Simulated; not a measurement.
# BaMoLi2O8, PBE: a self-consistent calculation at fixed positions

Program: an electronic-structure code (development build), plane waves with its own PAW datasets. The cell is a known structure type with other elements put in, then strained and with its atoms displaced. It was generated, and needn't be a real material.

## Input

Lengths are in Å, energies in eV and positions fractional. Keys for the starting density, mixing and convergence are left out.

```yaml
crystal:
  lattice:
    - [4.124327, 2.635399, -0.000133]
    - [4.103036, -2.602262, 0.01364]
    - [0.639524, 0.022961, -7.845012]
  atoms:
    - { symbol: Ba, position: [0.004392, 0.999859, 0.002815] }
    - { symbol: Mo, position: [0.004431, 0.002216, 0.501499] }
    - { symbol: Li, position: [0.620789, 0.635382, 0.709777] }
    - { symbol: Li, position: [0.363258, 0.368248, 0.285271] }
    - { symbol: O, position: [0.28036, 0.769063, 0.688778] }
    - { symbol: O, position: [0.236013, 0.714077, 0.313529] }
    - { symbol: O, position: [0.705411, 0.243066, 0.307875] }
    - { symbol: O, position: [0.761743, 0.288401, 0.690116] }
    - { symbol: O, position: [0.767558, 0.755718, 0.558403] }
    - { symbol: O, position: [0.236264, 0.233097, 0.438382] }
    - { symbol: O, position: [0.680599, 0.691423, 0.888072] }
    - { symbol: O, position: [0.316526, 0.318413, 0.108696] }
kpoints:
  mp_grid: { grid: [4, 4, 3], shift: [0.0, 0.5, 0.0] }
magnetization:
  spin_polarized: false
scf:
  occupations: { method: fermi_dirac, width: 0.1128 }
  lower_state_search: "off"
hamiltonian:
  pseudopotentials: { kind: paw }
  xc: pbe
basis:
  ecutwfc: 420
```

## Result

- Free energy: -15840.4933 eV per cell, -1320.0411 eV per atom (its zero depends on the PAW datasets)
- Energy extrapolated to zero smearing: -15840.0770 eV per cell
- Valence electrons: 78
- k-points at the start of the run: 24
- Spin: not polarised

Electrons near each atom are the smooth valence density's integral over a sphere (radii in Å: Ba 1.40, Mo 1.40, Li 1.40, O 0.95). The spheres may overlap, only waves up to 11 Å⁻¹ are summed, and the values aren't ionic charges.

| Atom | Electrons |
|---|---|
| Ba 1 | 7.32 |
| Mo 2 | 12.91 |
| Li 3 | 9.03 |
| Li 4 | 9.18 |
| O 5 | 5.53 |
| O 6 | 5.51 |
| O 7 | 5.48 |
| O 8 | 5.51 |
| O 9 | 5.47 |
| O 10 | 5.53 |
| O 11 | 5.37 |
| O 12 | 5.40 |

Long-wave Fourier components of the smooth valence density, as its integral over the cell times exp(-iG·r), in electrons:

| h k l | d, Å | Re | Im |
|---|---|---|---|
| 0 0 1 | 7.846 | -15.9 | -0.06 |
| 1 0 0 | 4.429 | 7.58 | -0.79 |
| 0 1 0 | 4.399 | 7.65 | 0.04 |
| 1 1 0 | 4.101 | 17.0 | -0.58 |
| 1 0 1 | 3.938 | -20.0 | 0.40 |
| 0 0 2 | 3.923 | 4.95 | -0.29 |
| 0 1 1 | 3.901 | -19.7 | 0.18 |
| 1 0 -1 | 3.781 | 5.64 | 0.09 |
| 0 1 -1 | 3.776 | 6.34 | -0.49 |
| 1 1 1 | 3.759 | 6.68 | 0.80 |
| 1 1 -1 | 3.521 | -20.6 | 0.53 |
| 1 0 2 | 3.008 | 13.9 | -0.84 |
| 0 1 2 | 2.985 | 13.1 | 0.20 |
| 1 1 2 | 2.954 | -6.68 | -1.04 |

This state isn't known to be the ground state.
